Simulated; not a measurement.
# O6Sr2VDy, a composed functional +U: a self-consistent calculation at fixed positions

Program: an electronic-structure code (development build), plane waves with its own PAW datasets. The cell is a known structure type with other elements put in, at an estimated volume. It was generated, and needn't be a real material.

## Input

Lengths are in Å, energies in eV and positions fractional. Keys for the starting density, mixing and convergence are left out.

```yaml
crystal:
  lattice:
    - [0.0, 4.087611, 4.087611]
    - [4.087611, 0.0, 4.087611]
    - [4.087611, 4.087611, 0.0]
  atoms:
    - { symbol: O, position: [0.75, 0.25, 0.25] }
    - { symbol: O, position: [0.25, 0.75, 0.25] }
    - { symbol: O, position: [0.25, 0.75, 0.75] }
    - { symbol: O, position: [0.75, 0.25, 0.75] }
    - { symbol: O, position: [0.25, 0.25, 0.75] }
    - { symbol: O, position: [0.75, 0.75, 0.25] }
    - { symbol: Sr, position: [0.25, 0.25, 0.25] }
    - { symbol: Sr, position: [0.75, 0.75, 0.75] }
    - { symbol: V, position: [0.0, 0.0, 0.0] }
    - { symbol: Dy, position: [0.5, 0.5, 0.5] }
kpoints:
  mp_grid: { grid: [4, 4, 4], shift: [0.0, 0.0, 0.0] }
magnetization:
  spin_polarized: false
scf:
  occupations: { method: fermi_dirac }
hamiltonian:
  pseudopotentials: { kind: paw }
  xc: { exchange: { rpw86: 0.11, pbe: 0.89 }, correlation: pbe }
  hubbard:
    projectors: all-electron-ortho-atomic
    sites:
      - { species: Dy, l: f, u_eff: 2.16 }
      - { species: V, l: d, u_eff: 5.81 }
basis:
  ecutwfc: 420
```

## Result

- Free energy: -24032.1236 eV per cell, -2403.2124 eV per atom (its zero depends on the PAW datasets)
- Energy extrapolated to zero smearing: -24032.0352 eV per cell
- Valence electrons: 89
- k-points at the start of the run: 36 (the crystal's symmetry wasn't imposed)
- Spin: not polarised

Electrons near each atom are the smooth valence density's integral over a sphere (radii in Å: O 0.95, Sr 1.40, V 1.40, Dy 1.40). The spheres may overlap, only waves up to 11 Å⁻¹ are summed, and the values aren't ionic charges.

| Atom | Electrons |
|---|---|
| O 1 | 5.69 |
| O 2 | 5.68 |
| O 3 | 5.69 |
| O 4 | 5.68 |
| O 5 | 5.68 |
| O 6 | 5.68 |
| Sr 7 | 7.97 |
| Sr 8 | 7.97 |
| V 9 | 12.39 |
| Dy 10 | 18.86 |

Eigenvalues of the Hubbard occupation matrices (for one spin):

- V 9 3d: 0.15 0.15 0.34 0.40 0.50
- Dy 10 4f: 0.13 0.15 0.28 0.99 0.99 0.99 0.99

Long-wave Fourier components of the smooth valence density, as its integral over the cell times exp(-iG·r), in electrons:

| h k l | d, Å | Re | Im |
|---|---|---|---|
| 0 0 1 | 4.720 | -5.75 | 0.00 |
| 0 1 0 | 4.720 | -5.75 | 0.00 |
| 1 0 0 | 4.720 | -5.75 | 0.00 |
| 1 1 1 | 4.720 | -5.75 | 0.00 |
| 0 1 1 | 4.088 | 22.8 | 0.00 |
| 1 0 1 | 4.088 | 22.8 | 0.00 |
| 1 1 0 | 4.088 | 22.8 | 0.00 |
| 0 1 -1 | 2.890 | 20.1 | 0.00 |
| 1 0 -1 | 2.890 | 20.1 | 0.00 |
| 1 1 2 | 2.890 | 20.1 | 0.00 |
| 1 -1 0 | 2.890 | 20.1 | 0.00 |
| 1 2 1 | 2.890 | 20.1 | 0.00 |
| 2 1 1 | 2.890 | 20.0 | 0.00 |
| 0 1 2 | 2.465 | -3.72 | 0.00 |

This state isn't known to be the ground state.
